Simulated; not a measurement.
# Ho2GeCdO6, a composed functional: a self-consistent calculation at fixed positions

Program: an electronic-structure code (development build), plane waves with its own PAW datasets. The cell is a known structure type with other elements put in, at an estimated volume. It was generated, and needn't be a real material.

## Input

Lengths are in Å, energies in eV and positions fractional. Keys for the starting density, mixing and convergence are left out.

```yaml
crystal:
  lattice:
    - [2.734155, 1.578564, 4.407553]
    - [-2.734155, 1.578564, 4.407553]
    - [0.0, -3.157127, 4.407553]
  atoms:
    - { symbol: Ho, position: [0.752, 0.752, 0.752] }
    - { symbol: Ge, position: [0.503, 0.503, 0.503] }
    - { symbol: Cd, position: [0.0, 0.0, 0.0] }
    - { symbol: O, position: [0.69, 0.255, 0.789] }
    - { symbol: O, position: [0.789, 0.69, 0.255] }
    - { symbol: O, position: [0.255, 0.789, 0.69] }
    - { symbol: O, position: [0.208, 0.324, 0.735] }
    - { symbol: O, position: [0.735, 0.208, 0.324] }
    - { symbol: O, position: [0.324, 0.735, 0.208] }
    - { symbol: Ho, position: [0.248, 0.248, 0.248] }
kpoints:
  mp_grid: { grid: [4, 4, 4], shift: [0.5, 0.5, 0.5] }
magnetization:
  spin_polarized: false
scf:
  occupations: { method: fermi_dirac }
  lower_state_search: "off"
hamiltonian:
  pseudopotentials: { kind: paw }
  xc:
    exchange: { pbe: { weight: 1.0, kappa: 1.03, mu: 0.2737 } }
    correlation: { pbe: { weight: 1.0, beta: 0.0338 } }
basis:
  ecutwfc: 420
```

## Result

- Free energy: -38933.0063 eV per cell, -3893.3006 eV per atom (its zero depends on the PAW datasets)
- Energy extrapolated to zero smearing: -38932.3795 eV per cell
- Valence electrons: 112
- k-points at the start of the run: 12
- Spin: not polarised

Electrons near each atom are the smooth valence density's integral over a sphere (radii in Å: Ho 1.40, Ge 1.40, Cd 1.40, O 0.95). The spheres may overlap, only waves up to 11 Å⁻¹ are summed, and the values aren't ionic charges.

| Atom | Electrons |
|---|---|
| Ho 1 | 18.77 |
| Ge 2 | 15.14 |
| Cd 3 | 19.58 |
| O 4 | 5.80 |
| O 5 | 5.80 |
| O 6 | 5.80 |
| O 7 | 5.78 |
| O 8 | 5.78 |
| O 9 | 5.78 |
| Ho 10 | 18.74 |

Long-wave Fourier components of the smooth valence density, as its integral over the cell times exp(-iG·r), in electrons:

| h k l | d, Å | Re | Im |
|---|---|---|---|
| 0 0 1 | 4.458 | 3.10 | 0.41 |
| 1 0 0 | 4.458 | 3.10 | 0.41 |
| 0 1 0 | 4.458 | 3.10 | 0.41 |
| 1 1 1 | 4.408 | 0.44 | 0.63 |
| 1 0 1 | 3.850 | 4.18 | 0.22 |
| 0 1 1 | 3.850 | 4.18 | 0.22 |
| 1 1 0 | 3.850 | 4.18 | 0.22 |
| 0 1 -1 | 2.734 | 37.7 | 0.74 |
| 1 0 -1 | 2.734 | 37.7 | -0.74 |
| 1 -1 0 | 2.734 | 37.7 | 0.74 |
| 1 1 2 | 2.711 | 39.4 | -0.16 |
| 1 2 1 | 2.711 | 39.4 | -0.16 |
| 2 1 1 | 2.711 | 39.4 | -0.16 |
| 1 1 -1 | 2.331 | 4.11 | -0.48 |

This state isn't known to be the ground state.
